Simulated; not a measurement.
# Ba4Ge2Ga2N2, a composed functional: a self-consistent calculation at fixed positions

Program: an electronic-structure code (development build), plane waves with its own PAW datasets. The cell is strained, with displaced atoms. It was generated, and needn't be a real material.

## Input

Lengths are in Å, energies in eV and positions fractional. Keys for the starting density, mixing and convergence are left out.

```yaml
crystal:
  lattice:
    - [7.37197, -0.004285, 0.08372]
    - [-0.002488, 4.189466, 0.03331]
    - [-2.961663, 0.071514, 8.724028]
  atoms:
    - { symbol: Ba, position: [0.821681, 0.22646, 0.078004] }
    - { symbol: Ba, position: [0.219608, 0.722702, 0.995418] }
    - { symbol: Ba, position: [0.805725, 0.215756, 0.601597] }
    - { symbol: Ba, position: [0.173847, 0.734034, 0.378979] }
    - { symbol: Ge, position: [0.342661, 0.218411, 0.72185] }
    - { symbol: Ge, position: [0.653826, 0.726708, 0.302268] }
    - { symbol: Ga, position: [0.461063, 0.245608, 0.232925] }
    - { symbol: Ga, position: [0.552005, 0.781255, 0.75916] }
    - { symbol: "N", position: [0.172123, 0.229468, 0.164453] }
    - { symbol: "N", position: [0.824758, 0.753154, 0.825383] }
kpoints:
  mp_grid: { grid: [3, 4, 2], shift: [0.5, 0.5, 0.5] }
magnetization:
  spin_polarized: false
scf:
  occupations: { method: fermi_dirac }
  lower_state_search: "off"
hamiltonian:
  pseudopotentials: { kind: paw }
  xc:
    exchange: { pbe: { weight: 1.0, kappa: 0.757, mu: 0.2425 } }
    correlation: { pbe: { weight: 1.0, beta: 0.031 } }
basis:
  ecutwfc: 420
```

## Result

- Free energy: -40987.3323 eV per cell, -4098.7332 eV per atom (its zero depends on the PAW datasets)
- Energy extrapolated to zero smearing: -40987.3048 eV per cell
- Valence electrons: 104
- k-points at the start of the run: 12
- Spin: not polarised

Electrons near each atom are the smooth valence density's integral over a sphere (radii in Å: Ba 1.40, Ge 1.40, Ga 1.40, N 1.02). The spheres may overlap, only waves up to 11 Å⁻¹ are summed, and the values aren't ionic charges.

| Atom | Electrons |
|---|---|
| Ba 1 | 7.43 |
| Ba 2 | 7.47 |
| Ba 3 | 7.37 |
| Ba 4 | 7.39 |
| Ge 5 | 12.89 |
| Ge 6 | 13.03 |
| Ga 7 | 12.27 |
| Ga 8 | 12.31 |
| N 9 | 4.78 |
| N 10 | 4.67 |

Long-wave Fourier components of the smooth valence density, as its integral over the cell times exp(-iG·r), in electrons:

| h k l | d, Å | Re | Im |
|---|---|---|---|
| 0 0 1 | 8.756 | 3.22 | -3.78 |
| 1 0 0 | 7.008 | -21.9 | 0.58 |
| 1 0 -1 | 6.554 | 2.62 | -1.94 |
| 1 0 1 | 4.793 | 5.10 | -5.31 |
| 0 0 2 | 4.378 | -35.0 | -2.55 |
| 1 0 -2 | 4.373 | 34.4 | 0.96 |
| 0 1 0 | 4.189 | 4.08 | 0.00 |
| 0 1 1 | 3.803 | -2.55 | 4.10 |
| 0 1 -1 | 3.756 | 2.41 | -7.06 |
| 2 0 -1 | 3.670 | 16.4 | 3.86 |
| 1 1 0 | 3.602 | -15.2 | -0.69 |
| 1 -1 0 | 3.589 | 11.6 | 0.24 |
| 1 -1 -1 | 3.543 | 3.71 | 0.97 |
| 1 1 -1 | 3.517 | -2.64 | 7.68 |

This state isn't known to be the ground state.
